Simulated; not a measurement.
# O4F8, r2SCAN: a self-consistent calculation at fixed positions

Program: an electronic-structure code (development build), plane waves with its own PAW datasets. The cell is a known structure type with other elements put in, at an estimated volume, with no exact symmetry. It was generated, and needn't be a real material.

## Input

Lengths are in Å, energies in eV and positions fractional. Keys for the starting density, mixing and convergence are left out.

```yaml
crystal:
  lattice:
    - [-0.06445628, 5.40815082, 0.1173753]
    - [5.22125584, -0.06445628, -0.01211171]
    - [2.58721139, 2.58644941, -3.66523637]
  atoms:
    - { symbol: O, position: [0.350796, 0.110045, 0.794414] }
    - { symbol: O, position: [0.102079, 0.365786, 0.274243] }
    - { symbol: O, position: [0.653226, 0.887407, 0.209446] }
    - { symbol: O, position: [0.899393, 0.658516, 0.697267] }
    - { symbol: F, position: [0.601259, 0.207029, 0.609977] }
    - { symbol: F, position: [0.225874, 0.282509, 0.120731] }
    - { symbol: F, position: [0.296926, 0.206738, 0.582116] }
    - { symbol: F, position: [0.207029, 0.578253, 0.085045] }
    - { symbol: F, position: [0.3797, 0.809739, 0.387302] }
    - { symbol: F, position: [0.820954, 0.353298, 0.890126] }
    - { symbol: F, position: [0.709932, 0.795154, 0.413847] }
    - { symbol: F, position: [0.798625, 0.703872, 0.880122] }
kpoints:
  mp_grid: { grid: [4, 4, 5], shift: [0.0, 0.5, 0.0] }
magnetization:
  spin_polarized: false
scf:
  occupations: { method: methfessel_paxton, width: 0.0158 }
  lower_state_search: "off"
hamiltonian:
  pseudopotentials: { kind: paw }
  xc: r2scan
basis:
  ecutwfc: 500
```

## Result

- Free energy: -8682.6202 eV per cell, -723.5517 eV per atom (its zero depends on the PAW datasets)
- Energy extrapolated to zero smearing: -8682.6202 eV per cell
- Valence electrons: 80
- k-points at the start of the run: 40
- Spin: not polarised

Electrons near each atom are the smooth valence density's integral over a sphere (radii in Å: O 0.95, F 0.96). The spheres may overlap, only waves up to 11 Å⁻¹ are summed, and the values aren't ionic charges.

| Atom | Electrons |
|---|---|
| O 1 | 7.46 |
| O 2 | 9.22 |
| O 3 | 7.13 |
| O 4 | 7.71 |
| F 5 | 7.53 |
| F 6 | 7.97 |
| F 7 | 7.44 |
| F 8 | 8.58 |
| F 9 | 7.16 |
| F 10 | 7.01 |
| F 11 | 7.49 |
| F 12 | 8.04 |

Long-wave Fourier components of the smooth valence density, as its integral over the cell times exp(-iG·r), in electrons:

| h k l | d, Å | Re | Im |
|---|---|---|---|
| 1 0 0 | 4.465 | -3.27 | -1.11 |
| 1 0 1 | 4.280 | 0.15 | -0.21 |
| 0 1 1 | 4.279 | -3.51 | -1.66 |
| 0 1 0 | 4.263 | -3.11 | -1.93 |
| 1 -1 0 | 3.800 | 1.10 | 0.53 |
| 0 0 1 | 3.715 | -0.75 | 0.28 |
| 1 1 1 | 3.710 | 0.37 | 1.96 |
| 1 -1 -1 | 2.703 | -27.2 | 4.19 |
| 2 0 1 | 2.701 | -25.1 | 2.59 |
| 1 1 0 | 2.662 | -27.2 | 1.54 |
| 1 -1 1 | 2.612 | 24.5 | 1.91 |
| 0 2 1 | 2.610 | 27.5 | -3.69 |
| 1 1 2 | 2.589 | 27.9 | 3.67 |
| 2 -1 0 | 2.333 | 6.96 | 0.67 |

This state isn't known to be the ground state.
